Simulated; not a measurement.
# Ru2Sb4, HSE06: a self-consistent calculation at fixed positions

Program: an electronic-structure code (development build), plane waves with its own PAW datasets. The cell is strained, with displaced atoms. It was generated, and needn't be a real material.

## Input

Lengths are in Å, energies in eV and positions fractional. Keys for the starting density, mixing and convergence are left out.

```yaml
crystal:
  lattice:
    - [6.03766, -0.026918, -0.011731]
    - [-0.030188, 6.773668, 0.015143]
    - [-0.006266, 0.007213, 3.225748]
  atoms:
    - { symbol: Ru, position: [0.998925, 0.021478, 0.054411] }
    - { symbol: Ru, position: [0.503916, 0.487787, 0.459501] }
    - { symbol: Sb, position: [0.128277, 0.399908, 0.916365] }
    - { symbol: Sb, position: [0.813029, 0.643768, 0.884053] }
    - { symbol: Sb, position: [0.655112, 0.161933, 0.539906] }
    - { symbol: Sb, position: [0.281831, 0.871874, 0.355465] }
kpoints:
  mp_grid: { grid: [2, 2, 4], shift: [0, 0, 0] }
magnetization:
  spin_polarized: false
scf:
  occupations: { method: fermi_dirac }
hamiltonian:
  pseudopotentials: { kind: paw }
  xc: hse06
basis:
  ecutwfc: 420
```

## Result

The hybrid ran on the mesh above. Its free energy and density were then corrected to a 3×3×6 mesh, by adding the change that a PBE run showed between the two meshes.

- Free energy: -37714.8399 eV per cell, -6285.8067 eV per atom (its zero depends on the PAW datasets)
- Valence electrons: 92
- k-points at the start of the run: 12
- Spin: not polarised

Electrons near each atom are the smooth valence density's integral over a sphere (radii in Å: Ru 1.40, Sb 1.40). The spheres may overlap, only waves up to 11 Å⁻¹ are summed, and the values aren't ionic charges.

| Atom | Electrons |
|---|---|
| Ru 1 | 15.40 |
| Ru 2 | 15.26 |
| Sb 3 | 13.22 |
| Sb 4 | 13.28 |
| Sb 5 | 13.21 |
| Sb 6 | 13.37 |

Long-wave Fourier components of the smooth valence density, as its integral over the cell times exp(-iG·r), in electrons:

| h k l | d, Å | Re | Im |
|---|---|---|---|
| 0 1 0 | 6.773 | -2.81 | -2.19 |
| 1 0 0 | 6.037 | 4.05 | 1.06 |
| 1 -1 0 | 4.527 | 8.13 | -4.84 |
| 1 1 0 | 4.487 | 14.1 | -1.01 |
| 0 2 0 | 3.387 | 16.9 | -0.36 |
| 0 0 1 | 3.226 | -0.01 | -0.22 |
| 2 0 0 | 3.019 | 1.35 | -7.80 |
| 1 -2 0 | 2.965 | -25.6 | -7.52 |
| 1 2 0 | 2.943 | 31.7 | -5.26 |
| 0 1 1 | 2.917 | 3.92 | -8.05 |
| 0 1 -1 | 2.907 | -4.36 | 14.9 |
| 1 0 -1 | 2.850 | 41.3 | -5.78 |
| 1 0 1 | 2.841 | 20.6 | 3.10 |
| 2 -1 0 | 2.767 | 15.3 | 10.8 |

This state isn't known to be the ground state.
